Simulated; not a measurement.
# BaMoO, PBE: a self-consistent calculation at fixed positions

Program: an electronic-structure code (development build), plane waves with its own PAW datasets. The system is an isolated atom, molecule or cluster in a periodic box.

## Input

Lengths are in Å, energies in eV and positions fractional. Keys for the starting density, mixing and convergence are left out.

```yaml
crystal:
  lattice:
    - [11.881223, 0.0, 0.0]
    - [0.0, 11.881223, 0.0]
    - [0.0, 0.0, 11.881223]
  atoms:
    - { symbol: Ba, position: [0.5, 0.5, 0.5] }
    - { symbol: Mo, position: [0.332767556, 0.667232444, 0.667232444] }
    - { symbol: O, position: [0.332767556, 0.507023763, 0.667232444] }
kpoints:
  mp_grid: { grid: [1, 1, 1], shift: [0.0, 0.0, 0.0] }
magnetization:
  spin_polarized: false
scf:
  occupations: { method: gaussian, width: 0.021 }
  lower_state_search: "off"
hamiltonian:
  pseudopotentials: { kind: paw }
  xc: pbe
basis:
  ecutwfc: 420
```

## Result

- Free energy: -11465.7025 eV per cell, -3821.9008 eV per atom (its zero depends on the PAW datasets)
- Energy extrapolated to zero smearing: -11465.6958 eV per cell
- Valence electrons: 30
- k-points at the start of the run: 1
- Spin: not polarised

Electrons near each atom are the smooth valence density's integral over a sphere (radii in Å: Ba 1.40, Mo 1.40, O 0.95). The spheres may overlap, only waves up to 11 Å⁻¹ are summed, and the values aren't ionic charges.

| Atom | Electrons |
|---|---|
| Ba 1 | 7.31 |
| Mo 2 | 12.45 |
| O 3 | 5.51 |

Long-wave Fourier components of the smooth valence density, as its integral over the cell times exp(-iG·r), in electrons:

| h k l | d, Å | Re | Im |
|---|---|---|---|
| 0 0 1 | 11.881 | -18.5 | 17.1 |
| 0 1 0 | 11.881 | -21.7 | 12.1 |
| 1 0 0 | 11.881 | -18.5 | -17.1 |
| 0 1 1 | 8.401 | 4.40 | -16.7 |
| 0 1 -1 | 8.401 | 24.2 | 5.09 |
| 1 0 1 | 8.401 | 26.9 | 0.00 |
| 1 0 -1 | 8.401 | -1.30 | 16.4 |
| 1 1 0 | 8.401 | 24.2 | 5.09 |
| 1 -1 0 | 8.401 | 4.40 | 16.7 |
| 1 1 1 | 6.860 | -19.6 | 10.9 |
| 1 1 -1 | 6.860 | -11.0 | -15.8 |
| 1 -1 1 | 6.860 | -19.6 | -10.9 |
| 1 -1 -1 | 6.860 | 8.15 | -5.32 |
| 0 0 2 | 5.941 | -1.63 | -15.1 |

This state isn't known to be the ground state.
